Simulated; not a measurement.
# O6Mo2, r2SCAN: a self-consistent calculation at fixed positions

Program: an electronic-structure code (development build), plane waves with its own PAW datasets. The cell is a known structure type with other elements put in, then strained and with its atoms displaced. It was generated, and needn't be a real material.

## Input

Lengths are in Å, energies in eV and positions fractional. Keys for the starting density, mixing and convergence are left out.

```yaml
crystal:
  lattice:
    - [5.411394, 0.008791, -0.00645]
    - [-2.278741, 4.287224, -0.03913]
    - [-2.28819, 1.528314, 4.114249]
  atoms:
    - { symbol: O, position: [0.712893, 0.577939, 0.254383] }
    - { symbol: O, position: [0.74511, 0.898897, 0.609558] }
    - { symbol: O, position: [0.776291, 0.269397, 0.860192] }
    - { symbol: O, position: [0.248152, 0.375085, 0.758492] }
    - { symbol: O, position: [0.234816, 0.128796, 0.362688] }
    - { symbol: O, position: [0.238051, 0.759565, 0.105826] }
    - { symbol: Mo, position: [0.027955, 0.021461, 0.997597] }
    - { symbol: Mo, position: [0.513083, 0.517331, 0.49741] }
kpoints:
  mp_grid: { grid: [4, 5, 4], shift: [0.0, 0.5, 0.5] }
magnetization:
  spin_polarized: false
scf:
  occupations: { method: fermi_dirac }
  lower_state_search: "off"
hamiltonian:
  pseudopotentials: { kind: paw }
  xc: r2scan
basis:
  ecutwfc: 500
```

## Result

- Free energy: -13346.3267 eV per cell, -1668.2908 eV per atom (its zero depends on the PAW datasets)
- Energy extrapolated to zero smearing: -13346.3266 eV per cell
- Valence electrons: 64
- k-points at the start of the run: 40
- Spin: not polarised

Electrons near each atom are the smooth valence density's integral over a sphere (radii in Å: O 0.95, Mo 1.40). The spheres may overlap, only waves up to 11 Å⁻¹ are summed, and the values aren't ionic charges.

| Atom | Electrons |
|---|---|
| O 1 | 5.69 |
| O 2 | 5.75 |
| O 3 | 5.73 |
| O 4 | 5.79 |
| O 5 | 5.80 |
| O 6 | 5.77 |
| Mo 7 | 13.91 |
| Mo 8 | 13.45 |

Long-wave Fourier components of the smooth valence density, as the integral over the cell of the density times exp(-iG·r), in electrons:

| h k l | d, Å | Re | Im |
|---|---|---|---|
| 1 0 0 | 4.553 | 0.34 | -1.09 |
| 0 0 1 | 4.126 | 0.17 | 0.13 |
| 1 -1 -1 | 4.059 | 1.12 | -0.05 |
| 0 1 0 | 4.035 | -0.81 | -2.13 |
| 1 0 -1 | 3.666 | 21.9 | -5.56 |
| 1 -1 0 | 3.642 | 21.0 | 0.25 |
| 0 1 1 | 3.551 | 19.5 | -1.17 |
| 2 -1 -1 | 2.687 | 8.17 | -1.22 |
| 1 0 1 | 2.677 | 10.2 | -2.09 |
| 1 1 0 | 2.636 | 11.3 | -5.39 |
| 0 1 -1 | 2.492 | 1.41 | -1.40 |
| 1 -1 -2 | 2.473 | 1.85 | -0.77 |
| 1 -2 -1 | 2.427 | -0.24 | 0.49 |
| 2 -1 0 | 2.320 | -1.98 | -1.51 |

This state isn't known to be the ground state.
